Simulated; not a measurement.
# Cr2O2Br2, r2SCAN +U: a self-consistent calculation at fixed positions

Program: an electronic-structure code (development build), plane waves with its own PAW datasets. The cell is strained, with displaced atoms. It was generated, and needn't be a real material.

## Input

Lengths are in Å, energies in eV and positions fractional. Keys for the starting density, mixing and convergence are left out.

```yaml
crystal:
  lattice:
    - [3.737384, -0.060563, 0.017486]
    - [-0.05067, 3.213103, -0.033698]
    - [0.037841, -0.087163, 8.443263]
  atoms:
    - { symbol: Cr, position: [0.232429, 0.234962, 0.105718], spin: -0.18 }
    - { symbol: Cr, position: [0.746973, 0.738523, 0.895973], spin: -0.18 }
    - { symbol: O, position: [0.241861, 0.76601, 0.967237] }
    - { symbol: O, position: [0.744549, 0.250352, 0.045748] }
    - { symbol: Br, position: [0.257444, 0.761736, 0.312552] }
    - { symbol: Br, position: [0.742149, 0.246592, 0.683414] }
kpoints:
  mp_grid: { grid: [5, 6, 2], shift: [0.5, 0.5, 0.5] }
magnetization:
  spin_polarized: true
scf:
  occupations: { method: fermi_dirac }
hamiltonian:
  pseudopotentials: { kind: paw }
  xc: r2scan
  hubbard:
    projectors: all-electron-ortho-atomic
    sites: [{ species: Cr, l: d, u_eff: 6.2 }]
basis:
  ecutwfc: 500
```

## Result

- Free energy: -13486.6395 eV per cell, -2247.7732 eV per atom (its zero depends on the PAW datasets)
- Energy extrapolated to zero smearing: -13486.6395 eV per cell
- Valence electrons: 54
- k-points at the start of the run: 30
- Spin: collinear
- Total spin moment of the cell: about -6.0 μB

Electrons near each atom are the smooth valence density's integral over a sphere (radii in Å: Cr 1.40, O 0.95, Br 1.40). The spheres may overlap, only waves up to 11 Å⁻¹ are summed, and the values aren't ionic charges. The spin moments are the program's own, from other spheres that don't overlap.

| Atom | Electrons | Spin moment, μB |
|---|---|---|
| Cr 1 | 14.07 | -2.46 |
| Cr 2 | 13.75 | -2.56 |
| O 3 | 5.89 | 0.07 |
| O 4 | 5.87 | 0.08 |
| Br 5 | 6.30 | 0.05 |
| Br 6 | 6.26 | 0.06 |

Long-wave Fourier components of the smooth valence density, as its integral over the cell times exp(-iG·r), in electrons:

| h k l | d, Å | Re | Im |
|---|---|---|---|
| 0 0 1 | 8.442 | 26.9 | -0.65 |
| 0 0 2 | 4.221 | 8.41 | -0.97 |
| 1 0 0 | 3.736 | 0.67 | 0.05 |
| 1 0 1 | 3.427 | -15.4 | -0.76 |
| 1 0 -1 | 3.405 | 17.1 | 0.64 |
| 0 1 0 | 3.211 | 1.00 | -0.01 |
| 0 1 -1 | 3.022 | 8.59 | 1.20 |
| 0 1 1 | 2.981 | -7.62 | -0.78 |
| 0 0 3 | 2.814 | 4.11 | -0.50 |
| 1 0 2 | 2.810 | -9.02 | -0.97 |
| 1 0 -2 | 2.785 | 9.91 | 0.87 |
| 0 1 -2 | 2.582 | 23.2 | 1.49 |
| 0 1 2 | 2.531 | -22.2 | -0.67 |
| 1 -1 0 | 2.474 | 4.62 | -1.17 |

This state isn't known to be the ground state.
